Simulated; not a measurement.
# GeSn, PBE: a self-consistent calculation at fixed positions

Program: an electronic-structure code (development build), plane waves with its own PAW datasets. The system is an isolated atom, molecule or cluster in a periodic box.

## Input

Lengths are in Å, energies in eV and positions fractional. Keys for the starting density, mixing and convergence are left out.

```yaml
crystal:
  lattice:
    - [11.646956, 0.0, 0.0]
    - [0.0, 11.646956, 0.0]
    - [0.0, 0.0, 11.646956]
  atoms:
    - { symbol: Ge, position: [0.5, 0.5, 0.3827198], spin: 1.0 }
    - { symbol: Sn, position: [0.5, 0.5, 0.6172802], spin: 0.0 }
kpoints:
  mp_grid: { grid: [1, 1, 1], shift: [0.0, 0.0, 0.0] }
magnetization:
  spin_polarized: true
scf:
  occupations: { method: gaussian, width: 0.0149 }
hamiltonian:
  pseudopotentials: { kind: paw }
  xc: pbe
basis:
  ecutwfc: 420
total_charge: 1
```

## Result

- Free energy: -10310.0884 eV per cell, -5155.0442 eV per atom (its zero depends on the PAW datasets)
- Energy extrapolated to zero smearing: -10310.0884 eV per cell
- Valence electrons: 27
- k-points at the start of the run: 1
- Spin: collinear
- Total spin moment of the cell: about 3.0 μB

Electrons near each atom are the smooth valence density's integral over a sphere (radii in Å: Ge 1.40, Sn 1.40). The spheres may overlap, only waves up to 11 Å⁻¹ are summed, and the values aren't ionic charges. The spin moments are the program's own, from other spheres that don't overlap.

| Atom | Electrons | Spin moment, μB |
|---|---|---|
| Ge 1 | 12.33 | 0.70 |
| Sn 2 | 11.91 | 0.42 |

Long-wave Fourier components of the smooth valence density, as its integral over the cell times exp(-iG·r), in electrons:

| h k l | d, Å | Re | Im |
|---|---|---|---|
| 0 0 1 | 11.647 | -19.4 | -0.24 |
| 0 1 0 | 11.647 | -26.1 | 0.00 |
| 1 0 0 | 11.647 | -26.1 | 0.00 |
| 0 1 1 | 8.236 | 18.8 | 0.31 |
| 0 1 -1 | 8.236 | 18.8 | -0.31 |
| 1 0 1 | 8.236 | 18.8 | 0.31 |
| 1 0 -1 | 8.236 | 18.8 | -0.31 |
| 1 1 0 | 8.236 | 25.2 | 0.00 |
| 1 -1 0 | 8.236 | 25.2 | 0.00 |
| 1 1 1 | 6.724 | -18.2 | -0.38 |
| 1 1 -1 | 6.724 | -18.2 | 0.38 |
| 1 -1 1 | 6.724 | -18.2 | -0.38 |
| 1 -1 -1 | 6.724 | -18.2 | 0.38 |
| 0 0 2 | 5.824 | 2.61 | 0.71 |

This state isn't known to be the ground state.
